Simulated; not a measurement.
# V4C4, r2SCAN: a self-consistent calculation at fixed positions

Program: an electronic-structure code (development build), plane waves with its own PAW datasets. The cell is strained, with displaced atoms. It was generated, and needn't be a real material.

## Input

Lengths are in Å, energies in eV and positions fractional. Keys for the starting density, mixing and convergence are left out.

```yaml
crystal:
  lattice:
    - [-2.133049, 2.115248, 4.218405]
    - [2.186915, -2.193131, 4.284279]
    - [2.197725, 2.191932, -0.006004]
  atoms:
    - { symbol: V, position: [0.015946, 0.028717, 0.99903] }
    - { symbol: V, position: [0.042703, 0.55047, 0.430099] }
    - { symbol: V, position: [0.498748, 0.977526, 0.564205] }
    - { symbol: V, position: [0.421718, 0.567752, 0.985283] }
    - { symbol: C, position: [0.234096, 0.221667, 0.92821] }
    - { symbol: C, position: [0.246927, 0.826256, 0.569249] }
    - { symbol: C, position: [0.792233, 0.23128, 0.485266] }
    - { symbol: C, position: [0.724906, 0.754322, 0.109652] }
kpoints:
  mp_grid: { grid: [4, 4, 6], shift: [0.5, 0.5, 0.0] }
magnetization:
  spin_polarized: false
scf:
  occupations: { method: cold, width: 0.1829 }
  lower_state_search: "off"
hamiltonian:
  pseudopotentials: { kind: paw }
  xc: r2scan
basis:
  ecutwfc: 500
```

## Result

- Free energy: -12673.2399 eV per cell, -1584.1550 eV per atom (its zero depends on the PAW datasets)
- Energy extrapolated to zero smearing: -12673.2456 eV per cell
- Valence electrons: 68
- k-points at the start of the run: 48
- Spin: not polarised

Electrons near each atom are the smooth valence density's integral over a sphere (radii in Å: V 1.40, C 1.06). The spheres may overlap, only waves up to 11 Å⁻¹ are summed, and the values aren't ionic charges.

| Atom | Electrons |
|---|---|
| V 1 | 13.51 |
| V 2 | 12.68 |
| V 3 | 13.36 |
| V 4 | 12.73 |
| C 5 | 4.06 |
| C 6 | 4.43 |
| C 7 | 3.67 |
| C 8 | 3.92 |

Long-wave Fourier components of the smooth valence density, as the integral over the cell of the density times exp(-iG·r), in electrons:

| h k l | d, Å | Re | Im |
|---|---|---|---|
| 0 1 0 | 5.008 | 3.81 | 7.17 |
| 1 0 0 | 4.906 | 1.59 | -9.25 |
| 1 1 0 | 4.251 | 1.20 | -1.15 |
| 0 0 1 | 3.104 | 0.94 | 0.89 |
| 1 -1 0 | 3.050 | -2.91 | 8.15 |
| 0 1 -1 | 2.638 | -2.10 | -7.27 |
| 0 1 1 | 2.638 | 0.98 | 4.66 |
| 1 0 -1 | 2.628 | -2.11 | 3.61 |
| 1 0 1 | 2.618 | 3.44 | -9.14 |
| 1 2 0 | 2.592 | -1.92 | -9.67 |
| 2 1 0 | 2.549 | 2.86 | -0.06 |
| 1 1 -1 | 2.511 | 16.9 | -5.22 |
| 0 2 0 | 2.504 | 17.4 | -9.78 |
| 1 1 1 | 2.502 | 22.0 | -2.28 |

This state isn't known to be the ground state.
